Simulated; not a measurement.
# Mg4Te8, r2SCAN: a self-consistent calculation at fixed positions

Program: an electronic-structure code (development build), plane waves with its own PAW datasets. The cell is disordered. It was generated, and needn't be a real material.

## Input

Lengths are in Å, energies in eV and positions fractional. Keys for the starting density, mixing and convergence are left out.

```yaml
crystal:
  lattice:
    - [6.881618, -0.532497, 0.612865]
    - [-0.130692, 7.539118, -0.576883]
    - [0.326953, 0.317008, 7.417772]
  atoms:
    - { symbol: Mg, position: [0.962392, 0.823096, 0.157733] }
    - { symbol: Mg, position: [0.668639, 0.127588, 0.133383] }
    - { symbol: Mg, position: [0.709187, 0.883646, 0.765722] }
    - { symbol: Mg, position: [0.932033, 0.154042, 0.465626] }
    - { symbol: Te, position: [0.71664, 0.491935, 0.371794] }
    - { symbol: Te, position: [0.742383, 0.503694, 0.932826] }
    - { symbol: Te, position: [0.418085, 0.777359, 0.319007] }
    - { symbol: Te, position: [0.305604, 0.361898, 0.239778] }
    - { symbol: Te, position: [0.087023, 0.556636, 0.586641] }
    - { symbol: Te, position: [0.320561, 0.642547, 0.925605] }
    - { symbol: Te, position: [0.419447, 0.116785, 0.58761] }
    - { symbol: Te, position: [0.092218, 0.253382, 0.889335] }
kpoints:
  mp_grid: { grid: [3, 3, 3], shift: [0.5, 0.0, 0.5] }
magnetization:
  spin_polarized: false
scf:
  occupations: { method: fermi_dirac }
  lower_state_search: "off"
hamiltonian:
  pseudopotentials: { kind: paw }
  xc: r2scan
basis:
  ecutwfc: 500
```

## Result

- Free energy: -63662.3538 eV per cell, -5305.1962 eV per atom (its zero depends on the PAW datasets)
- Energy extrapolated to zero smearing: -63662.2171 eV per cell
- Valence electrons: 168
- k-points at the start of the run: 14
- Spin: not polarised

Electrons near each atom are the smooth valence density's integral over a sphere (radii in Å: Mg 1.40, Te 1.40). The spheres may overlap, only waves up to 11 Å⁻¹ are summed, and the values aren't ionic charges.

| Atom | Electrons |
|---|---|
| Mg 1 | 8.60 |
| Mg 2 | 8.65 |
| Mg 3 | 8.61 |
| Mg 4 | 8.65 |
| Te 5 | 14.01 |
| Te 6 | 14.00 |
| Te 7 | 13.97 |
| Te 8 | 14.01 |
| Te 9 | 13.96 |
| Te 10 | 13.99 |
| Te 11 | 13.95 |
| Te 12 | 13.94 |

Long-wave Fourier components of the smooth valence density, as its integral over the cell times exp(-iG·r), in electrons:

| h k l | d, Å | Re | Im |
|---|---|---|---|
| 0 1 0 | 7.522 | -25.4 | -4.83 |
| 0 0 1 | 7.368 | 0.39 | -8.53 |
| 1 0 0 | 6.839 | -5.08 | -4.61 |
| 1 0 1 | 5.361 | 5.82 | 16.8 |
| 1 -1 0 | 5.324 | -6.40 | 13.2 |
| 0 1 -1 | 5.322 | -9.64 | 1.82 |
| 0 1 1 | 5.207 | -5.90 | 7.88 |
| 1 1 0 | 4.832 | -9.02 | -4.27 |
| 1 0 -1 | 4.725 | 0.94 | -8.95 |
| 1 -1 1 | 4.568 | 7.29 | 3.00 |
| 1 1 1 | 4.188 | 14.9 | -18.9 |
| 1 -1 -1 | 4.100 | 19.8 | 16.3 |
| 1 1 -1 | 3.909 | 9.41 | 20.4 |
| 0 2 0 | 3.761 | -0.82 | -14.4 |

This state isn't known to be the ground state.
